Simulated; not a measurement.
# Ni5Th, PBE: a self-consistent calculation at fixed positions

Program: an electronic-structure code (development build), plane waves with its own PAW datasets. The cell is strained, with displaced atoms. It was generated, and needn't be a real material.

## Input

Lengths are in Å, energies in eV and positions fractional. Keys for the starting density, mixing and convergence are left out.

```yaml
crystal:
  lattice:
    - [2.345154, 4.372095, -0.097149]
    - [-2.416109, 4.413061, -0.110652]
    - [0.010924, -0.097056, 4.146527]
  atoms:
    - { symbol: Ni, position: [0.336772, 0.346822, 0.019029] }
    - { symbol: Ni, position: [0.652749, 0.678818, 0.002032] }
    - { symbol: Ni, position: [0.459029, 0.542392, 0.500421] }
    - { symbol: Ni, position: [0.488902, 0.001092, 0.496836] }
    - { symbol: Ni, position: [0.962385, 0.506046, 0.459785] }
    - { symbol: Th, position: [0.996065, 0.997217, 0.000976] }
kpoints:
  mp_grid: { grid: [4, 4, 4], shift: [0.5, 0.5, 0.5] }
magnetization:
  spin_polarized: false
scf:
  occupations: { method: fermi_dirac }
  lower_state_search: "off"
hamiltonian:
  pseudopotentials: { kind: paw }
  xc: pbe
basis:
  ecutwfc: 420
```

## Result

- Free energy: -42434.3293 eV per cell, -7072.3882 eV per atom (its zero depends on the PAW datasets)
- Energy extrapolated to zero smearing: -42434.2151 eV per cell
- Valence electrons: 102
- k-points at the start of the run: 32
- Spin: not polarised

Electrons near each atom are the smooth valence density's integral over a sphere (radii in Å: Ni 1.38, Th 1.40). The spheres may overlap, only waves up to 11 Å⁻¹ are summed, and the values aren't ionic charges.

| Atom | Electrons |
|---|---|
| Ni 1 | 17.87 |
| Ni 2 | 17.95 |
| Ni 3 | 17.85 |
| Ni 4 | 17.88 |
| Ni 5 | 17.88 |
| Th 6 | 8.66 |

Long-wave Fourier components of the smooth valence density, as the integral over the cell of the density times exp(-iG·r), in electrons:

| h k l | d, Å | Re | Im |
|---|---|---|---|
| 1 1 0 | 4.388 | -22.5 | -3.26 |
| 0 1 0 | 4.214 | -24.0 | 5.95 |
| 1 0 0 | 4.156 | -25.8 | -1.81 |
| 0 0 1 | 4.143 | -8.57 | -6.21 |
| 1 1 -1 | 3.086 | 4.16 | -0.12 |
| 0 1 -1 | 2.995 | 3.95 | -6.83 |
| 1 0 -1 | 2.961 | 3.28 | 3.16 |
| 1 1 1 | 2.944 | 5.07 | 8.53 |
| 0 1 1 | 2.915 | 1.64 | 1.32 |
| 1 0 1 | 2.908 | 2.23 | -1.13 |
| 1 2 0 | 2.511 | 14.8 | 1.62 |
| 2 1 0 | 2.474 | 15.7 | -6.76 |
| 1 -1 0 | 2.380 | 12.6 | 4.52 |
| 2 2 0 | 2.194 | 20.9 | 6.96 |

This state isn't known to be the ground state. Spin polarisation was switched off, and a magnetic state may lie much lower.
